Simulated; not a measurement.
# N8Ge6, r2SCAN: a self-consistent calculation at fixed positions

Program: an electronic-structure code (development build), plane waves with its own PAW datasets. The cell matches entry 1532511 of the Crystallography Open Database, at 1.012 times its volume per atom.

## Input

Lengths are in Å, energies in eV and positions fractional. Keys for the starting density, mixing and convergence are left out.

```yaml
crystal:
  lattice:
    - [-3.445794, 3.445794, 3.445794]
    - [3.445794, -3.445794, 3.445794]
    - [3.445794, 3.445794, -3.445794]
  atoms:
    - { symbol: "N", position: [0.5552, 0.5552, 0.5552] }
    - { symbol: "N", position: [0.4448, 0.5, 0.0] }
    - { symbol: "N", position: [0.5, 0.0, 0.9448] }
    - { symbol: "N", position: [0.0, 0.4448, 0.5] }
    - { symbol: "N", position: [0.9448, 0.5, 0.0] }
    - { symbol: "N", position: [0.0552, 0.0552, 0.0552] }
    - { symbol: "N", position: [0.0, 0.9448, 0.5] }
    - { symbol: "N", position: [0.5, 0.0, 0.4448] }
    - { symbol: Ge, position: [0.25, 0.125, 0.875] }
    - { symbol: Ge, position: [0.875, 0.25, 0.125] }
    - { symbol: Ge, position: [0.75, 0.375, 0.625] }
    - { symbol: Ge, position: [0.625, 0.75, 0.375] }
    - { symbol: Ge, position: [0.125, 0.875, 0.25] }
    - { symbol: Ge, position: [0.375, 0.625, 0.75] }
kpoints:
  mp_grid: { grid: [4, 4, 4], shift: [0.5, 0.5, 0.5] }
magnetization:
  spin_polarized: false
scf:
  occupations: { method: methfessel_paxton, width: 0.019 }
  lower_state_search: "off"
hamiltonian:
  pseudopotentials: { kind: paw }
  xc: r2scan
basis:
  ecutwfc: 500
```

## Result

- Free energy: -28897.2661 eV per cell, -2064.0904 eV per atom (its zero depends on the PAW datasets)
- Energy extrapolated to zero smearing: -28897.2661 eV per cell
- Valence electrons: 124
- k-points at the start of the run: 6
- Spin: not polarised

Electrons near each atom are the smooth valence density's integral over a sphere (radii in Å: N 1.02, Ge 1.40). The spheres may overlap, only waves up to 11 Å⁻¹ are summed, and the values aren't ionic charges.

| Atom | Electrons |
|---|---|
| N 1 | 5.11 |
| N 2 | 5.11 |
| N 3 | 5.11 |
| N 4 | 5.11 |
| N 5 | 5.11 |
| N 6 | 5.11 |
| N 7 | 5.11 |
| N 8 | 5.11 |
| Ge 9 | 14.06 |
| Ge 10 | 14.06 |
| Ge 11 | 14.06 |
| Ge 12 | 14.06 |
| Ge 13 | 14.06 |
| Ge 14 | 14.06 |

Long-wave Fourier components of the smooth valence density, as the integral over the cell of the density times exp(-iG·r), in electrons:

| h k l | d, Å | Re | Im |
|---|---|---|---|
| 0 1 1 | 2.813 | 16.6 | -30.3 |
| 0 1 -2 | 2.813 | 16.6 | -30.3 |
| 0 2 -1 | 2.813 | -16.6 | -30.3 |
| 1 0 1 | 2.813 | 16.6 | -30.3 |
| 1 1 0 | 2.813 | 16.6 | -30.3 |
| 1 1 -2 | 2.813 | -16.6 | 30.3 |
| 1 -2 0 | 2.813 | 16.6 | -30.3 |
| 1 -2 1 | 2.813 | -16.6 | 30.3 |
| 1 0 -2 | 2.813 | -16.6 | 30.3 |
| 2 0 -1 | 2.813 | 16.6 | 30.3 |
| 2 -1 0 | 2.813 | -16.6 | -30.3 |
| 2 -1 -1 | 2.813 | -16.6 | -30.3 |
| 0 0 2 | 2.437 | 3.46 | 0.00 |
| 0 2 0 | 2.437 | 3.46 | 0.00 |

This state isn't known to be the ground state.
